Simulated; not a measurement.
# Cu2Ba2Te6Y2, PBE: a self-consistent calculation at fixed positions

Program: an electronic-structure code (development build), plane waves with its own PAW datasets. The cell is strained, with displaced atoms. It was generated, and needn't be a real material.

## Input

Lengths are in Å, energies in eV and positions fractional. Keys for the starting density, mixing and convergence are left out.

```yaml
crystal:
  lattice:
    - [4.222698, -0.051379, -0.086783]
    - [2.197191, -7.306634, -0.086572]
    - [0.222568, -0.066283, -10.747656]
  atoms:
    - { symbol: Cu, position: [0.478773, 0.068019, 0.766632] }
    - { symbol: Cu, position: [0.521012, 0.923012, 0.263653] }
    - { symbol: Ba, position: [0.767559, 0.512153, 0.776952] }
    - { symbol: Ba, position: [0.254359, 0.486985, 0.257766] }
    - { symbol: Te, position: [0.374032, 0.279027, 0.938793] }
    - { symbol: Te, position: [0.613759, 0.746703, 0.467673] }
    - { symbol: Te, position: [0.6551, 0.723631, 0.073226] }
    - { symbol: Te, position: [0.356806, 0.257426, 0.561346] }
    - { symbol: "Y", position: [0.050087, 0.993636, 0.996545] }
    - { symbol: "Y", position: [0.979211, 0.998622, 0.49917] }
    - { symbol: Te, position: [0.121098, 0.847361, 0.758629] }
    - { symbol: Te, position: [0.924625, 0.112709, 0.2448] }
kpoints:
  mp_grid: { grid: [5, 3, 2], shift: [0.5, 0.5, 0.0] }
magnetization:
  spin_polarized: false
scf:
  occupations: { method: fermi_dirac }
  lower_state_search: "off"
hamiltonian:
  pseudopotentials: { kind: paw }
  xc: pbe
basis:
  ecutwfc: 420
```

## Result

- Free energy: -74739.4042 eV per cell, -6228.2837 eV per atom (its zero depends on the PAW datasets)
- Energy extrapolated to zero smearing: -74739.4001 eV per cell
- Valence electrons: 176
- k-points at the start of the run: 16
- Spin: not polarised

Electrons near each atom are the smooth valence density's integral over a sphere (radii in Å: Cu 1.40, Ba 1.40, Te 1.40, Y 1.40). The spheres may overlap, only waves up to 11 Å⁻¹ are summed, and the values aren't ionic charges.

| Atom | Electrons |
|---|---|
| Cu 1 | 18.69 |
| Cu 2 | 18.77 |
| Ba 3 | 7.43 |
| Ba 4 | 7.37 |
| Te 5 | 14.36 |
| Te 6 | 14.35 |
| Te 7 | 14.34 |
| Te 8 | 14.30 |
| Y 9 | 9.01 |
| Y 10 | 9.06 |
| Te 11 | 14.39 |
| Te 12 | 14.43 |

Long-wave Fourier components of the smooth valence density, as its integral over the cell times exp(-iG·r), in electrons:

| h k l | d, Å | Re | Im |
|---|---|---|---|
| 0 0 1 | 10.740 | 1.45 | 1.64 |
| 0 1 0 | 7.279 | 48.5 | 3.81 |
| 0 1 1 | 6.058 | 9.89 | -3.93 |
| 0 1 -1 | 5.994 | -16.4 | 0.22 |
| 0 0 2 | 5.370 | -17.4 | 5.14 |
| 0 1 2 | 4.345 | -20.2 | 2.80 |
| 0 1 -2 | 4.298 | -26.2 | -5.49 |
| 1 1 0 | 4.078 | -27.1 | -1.97 |
| 1 0 0 | 4.027 | -30.3 | -4.16 |
| 1 1 1 | 3.868 | -14.8 | -0.89 |
| 1 0 1 | 3.816 | 21.7 | -2.81 |
| 1 1 -1 | 3.760 | 18.7 | 1.65 |
| 1 0 -1 | 3.727 | -17.4 | 1.48 |
| 0 2 0 | 3.639 | -3.57 | 2.12 |

This state isn't known to be the ground state.
